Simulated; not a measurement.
# Ni2Br4, PBE +U: a self-consistent calculation at fixed positions

Program: an electronic-structure code (development build), plane waves with its own PAW datasets. The cell is strained, with displaced atoms. It was generated, and needn't be a real material.

## Input

Lengths are in Å, energies in eV and positions fractional. Keys for the starting density, mixing and convergence are left out.

```yaml
crystal:
  lattice:
    - [5.419092, 3.04246, 0.059033]
    - [-1.860478, 3.136188, -0.076553]
    - [-1.722105, 0.98014, 6.1789]
  atoms:
    - { symbol: Ni, position: [0.007923, 0.979316, 0.010496], spin: 2, spin_axis: [-0.67648, -0.09435, 0.73039] }
    - { symbol: Ni, position: [0.514696, 0.490411, 0.988192], spin: 2, spin_axis: [-0.84975, -0.26243, -0.45723] }
    - { symbol: Br, position: [0.123232, 0.608384, 0.762557] }
    - { symbol: Br, position: [0.626346, 0.088147, 0.749143] }
    - { symbol: Br, position: [0.376531, 0.920044, 0.250486] }
    - { symbol: Br, position: [0.877359, 0.329714, 0.201822] }
kpoints:
  mp_grid: { grid: [3, 5, 3], shift: [0.5, 0.0, 0.0] }
magnetization:
  noncollinear: true
  spin_orbit: false
scf:
  occupations: { method: fermi_dirac }
hamiltonian:
  pseudopotentials: { kind: paw }
  xc: pbe
  hubbard:
    projectors: all-electron-ortho-atomic
    sites: [{ species: Ni, l: d, u: 1.96, j: 0.7 }]
basis:
  ecutwfc: 420
```

## Result

- Free energy: -22813.6743 eV per cell, -3802.2790 eV per atom (its zero depends on the PAW datasets)
- Energy extrapolated to zero smearing: -22813.6729 eV per cell
- Valence electrons: 64
- k-points at the start of the run: 45
- Spin: spinor wavefunctions
- Total spin moment of the cell: about (-3.8, -0.9, 0.6) μB

Electrons near each atom are the smooth valence density's integral over a sphere (radii in Å: Ni 1.38, Br 1.40). The spheres may overlap, only waves up to 11 Å⁻¹ are summed, and the values aren't ionic charges. The spin moments are the program's own, under a smooth weight round each atom that overlaps its neighbours', so an atom can show some of a neighbour's spin and they needn't add up to the total.

| Atom | Electrons | Spin moment (x, y, z), μB |
|---|---|---|
| Ni 1 | 17.43 | -1.35, -0.32, 0.23 |
| Ni 2 | 17.20 | -1.38, -0.33, 0.22 |
| Br 3 | 6.11 | -0.17, -0.04, 0.03 |
| Br 4 | 6.10 | -0.19, -0.04, 0.03 |
| Br 5 | 6.07 | -0.18, -0.04, 0.03 |
| Br 6 | 6.25 | -0.18, -0.04, 0.03 |

Eigenvalues of the Hubbard occupation matrices (spin and orbital together):

- Ni 1 3d: 0.27 0.33 0.98 0.99 0.99 0.99 0.99 0.99 1.00 1.00
- Ni 2 3d: 0.26 0.30 0.99 0.99 0.99 1.00 1.00 1.00 1.00 1.00

Long-wave Fourier components of the smooth valence density, as the integral over the cell of the density times exp(-iG·r), in electrons:

| h k l | d, Å | Re | Im |
|---|---|---|---|
| 0 0 1 | 6.222 | 35.2 | 0.40 |
| 1 0 0 | 6.146 | 0.14 | 0.73 |
| 1 0 -1 | 4.734 | 1.84 | 3.38 |
| 1 0 1 | 4.083 | 0.86 | -0.62 |
| 0 1 0 | 3.536 | 1.65 | -0.09 |
| 0 1 1 | 3.459 | -2.27 | -2.99 |
| 0 0 2 | 3.111 | 15.7 | -1.03 |
| 1 -1 -1 | 3.107 | 26.8 | -4.08 |
| 1 1 0 | 3.082 | 26.2 | 0.80 |
| 2 0 0 | 3.073 | 27.1 | -3.84 |
| 1 -1 0 | 3.048 | 15.4 | -3.45 |
| 1 0 -2 | 2.956 | -0.70 | 5.44 |
| 2 0 -1 | 2.932 | 15.5 | -3.16 |
| 1 1 1 | 2.929 | 16.4 | -0.66 |

This state isn't known to be the ground state.
